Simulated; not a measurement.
# S8Mn2Ho4, r2SCAN: a self-consistent calculation at fixed positions

Program: an electronic-structure code (development build), plane waves with its own PAW datasets. The cell is disordered. It was generated, and needn't be a real material.

## Input

Lengths are in Å, energies in eV and positions fractional. Keys for the starting density, mixing and convergence are left out.

```yaml
crystal:
  lattice:
    - [6.289962, 0.032552, 0.545473]
    - [1.176478, 7.534764, 1.563668]
    - [0.983131, 0.925449, 7.410926]
  atoms:
    - { symbol: S, position: [0.120314, 0.033533, 0.812395] }
    - { symbol: S, position: [0.819827, 0.847573, 0.929916] }
    - { symbol: S, position: [0.435617, 0.507727, 0.474048] }
    - { symbol: S, position: [0.537261, 0.008275, 0.744312] }
    - { symbol: S, position: [0.303596, 0.294901, 0.779307] }
    - { symbol: S, position: [0.785358, 0.500922, 0.237444] }
    - { symbol: S, position: [0.132833, 0.364494, 0.075719] }
    - { symbol: S, position: [0.180145, 0.804935, 0.553464] }
    - { symbol: Mn, position: [0.617212, 0.181365, 0.990951] }
    - { symbol: Mn, position: [0.832653, 0.23963, 0.569763] }
    - { symbol: Ho, position: [0.866002, 0.532221, 0.776406] }
    - { symbol: Ho, position: [0.356038, 0.825914, 0.141296] }
    - { symbol: Ho, position: [0.342288, 0.174908, 0.403814] }
    - { symbol: Ho, position: [0.803769, 0.859813, 0.335487] }
kpoints:
  mp_grid: { grid: [3, 3, 3], shift: [0.5, 0.5, 0.5] }
magnetization:
  spin_polarized: false
scf:
  occupations: { method: fermi_dirac, width: 0.0628 }
  lower_state_search: standard
hamiltonian:
  pseudopotentials: { kind: paw }
  xc: r2scan
basis:
  ecutwfc: 500
```

## Result

- Free energy: -60364.7128 eV per cell, -4311.7652 eV per atom (its zero depends on the PAW datasets)
- Energy extrapolated to zero smearing: -60364.2232 eV per cell
- Valence electrons: 162
- k-points at the start of the run: 14
- Spin: not polarised

Electrons near each atom are the smooth valence density's integral over a sphere (radii in Å: S 1.32, Mn 1.40, Ho 1.40). The spheres may overlap, only waves up to 11 Å⁻¹ are summed, and the values aren't ionic charges.

| Atom | Electrons |
|---|---|
| S 1 | 5.25 |
| S 2 | 5.30 |
| S 3 | 5.23 |
| S 4 | 5.34 |
| S 5 | 5.28 |
| S 6 | 5.16 |
| S 7 | 5.21 |
| S 8 | 5.23 |
| Mn 9 | 14.01 |
| Mn 10 | 13.97 |
| Ho 11 | 18.80 |
| Ho 12 | 18.84 |
| Ho 13 | 18.83 |
| Ho 14 | 18.83 |

Long-wave Fourier components of the smooth valence density, as the integral over the cell of the density times exp(-iG·r), in electrons:

| h k l | d, Å | Re | Im |
|---|---|---|---|
| 0 1 0 | 7.288 | 17.4 | -9.02 |
| 0 0 1 | 6.991 | -6.47 | -5.84 |
| 1 0 0 | 6.128 | -5.15 | 14.3 |
| 0 1 1 | 6.076 | 17.5 | -9.93 |
| 1 0 1 | 5.053 | -22.2 | 20.0 |
| 1 1 0 | 4.965 | -21.7 | -1.09 |
| 1 1 1 | 4.945 | 7.34 | -2.09 |
| 1 -1 0 | 4.457 | -15.0 | -19.9 |
| 0 1 -1 | 4.407 | -19.0 | 31.2 |
| 1 0 -1 | 4.263 | 6.64 | -18.4 |
| 1 -1 -1 | 3.877 | -32.4 | 15.5 |
| 0 2 1 | 3.743 | 28.8 | 27.4 |
| 1 -1 1 | 3.650 | -11.6 | -12.9 |
| 0 2 0 | 3.644 | -19.3 | 7.45 |

This state isn't known to be the ground state. Spin polarisation was switched off, and a magnetic state may lie much lower.
